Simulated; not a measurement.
# IrO6Ba2Sr, RPBE with spin-orbit coupling: a self-consistent calculation at fixed positions

Program: an electronic-structure code (development build), plane waves with its own PAW datasets. The cell is strained, with displaced atoms. It was generated, and needn't be a real material.

## Input

Lengths are in Å, energies in eV and positions fractional. Keys for the starting density, mixing and convergence are left out.

```yaml
crystal:
  lattice:
    - [5.92402, -0.010072, -0.014592]
    - [2.91016, 5.184606, 0.020789]
    - [2.904046, 1.734448, 4.889537]
  atoms:
    - { symbol: Ir, position: [0.458424, 0.513684, 0.459832] }
    - { symbol: O, position: [0.727553, 0.674987, 0.243621] }
    - { symbol: O, position: [0.263764, 0.7143, 0.738481] }
    - { symbol: O, position: [0.697928, 0.315053, 0.735685] }
    - { symbol: O, position: [0.312834, 0.277648, 0.700057] }
    - { symbol: O, position: [0.266174, 0.726825, 0.260723] }
    - { symbol: O, position: [0.74772, 0.270998, 0.315345] }
    - { symbol: Ba, position: [0.219323, 0.241456, 0.271322] }
    - { symbol: Ba, position: [0.754963, 0.812848, 0.743792] }
    - { symbol: Sr, position: [0.989763, 0.026198, 0.979037] }
kpoints:
  mp_grid: { grid: [4, 4, 4], shift: [0.0, 0.5, 0.5] }
magnetization:
  noncollinear: true
  spin_orbit: true
scf:
  occupations: { method: fermi_dirac }
hamiltonian:
  pseudopotentials: { kind: paw_fr }
  xc: rpbe
basis:
  ecutwfc: 420
```

## Result

- Free energy: -30874.9845 eV per cell, -3087.4985 eV per atom (its zero depends on the PAW datasets)
- Energy extrapolated to zero smearing: -30874.9044 eV per cell
- Valence electrons: 83
- k-points at the start of the run: 32
- Spin: spinor wavefunctions, with every site's spin moment under 0.01 μB

Electrons near each atom are the smooth valence density's integral over a sphere (radii in Å: Ir 1.40, O 0.95, Ba 1.40, Sr 1.40). The spheres may overlap, only waves up to 11 Å⁻¹ are summed, and the values aren't ionic charges.

| Atom | Electrons |
|---|---|
| Ir 1 | 18.44 |
| O 2 | 5.77 |
| O 3 | 5.64 |
| O 4 | 5.64 |
| O 5 | 5.99 |
| O 6 | 5.99 |
| O 7 | 5.85 |
| Ba 8 | 7.40 |
| Ba 9 | 7.44 |
| Sr 10 | 8.32 |

Long-wave Fourier components of the smooth valence density, as its integral over the cell times exp(-iG·r), in electrons:

| h k l | d, Å | Re | Im |
|---|---|---|---|
| 1 0 0 | 4.896 | -10.1 | -2.54 |
| 0 0 1 | 4.887 | -11.8 | -1.95 |
| 0 1 0 | 4.881 | -11.8 | -0.72 |
| 1 1 1 | 4.824 | -16.8 | -4.83 |
| 0 1 1 | 4.250 | 18.4 | 7.49 |
| 1 1 0 | 4.208 | 20.5 | 2.14 |
| 1 0 1 | 4.200 | 16.7 | 4.12 |
| 1 0 -1 | 3.009 | 13.5 | 2.89 |
| 1 -1 0 | 3.003 | 12.4 | 2.41 |
| 0 1 -1 | 2.984 | 12.2 | -2.04 |
| 1 2 1 | 2.972 | 14.2 | -1.86 |
| 1 1 2 | 2.972 | 10.4 | 11.1 |
| 2 1 1 | 2.962 | 11.1 | 3.13 |
| 1 -1 -1 | 2.572 | -4.37 | -0.53 |

This state isn't known to be the ground state.
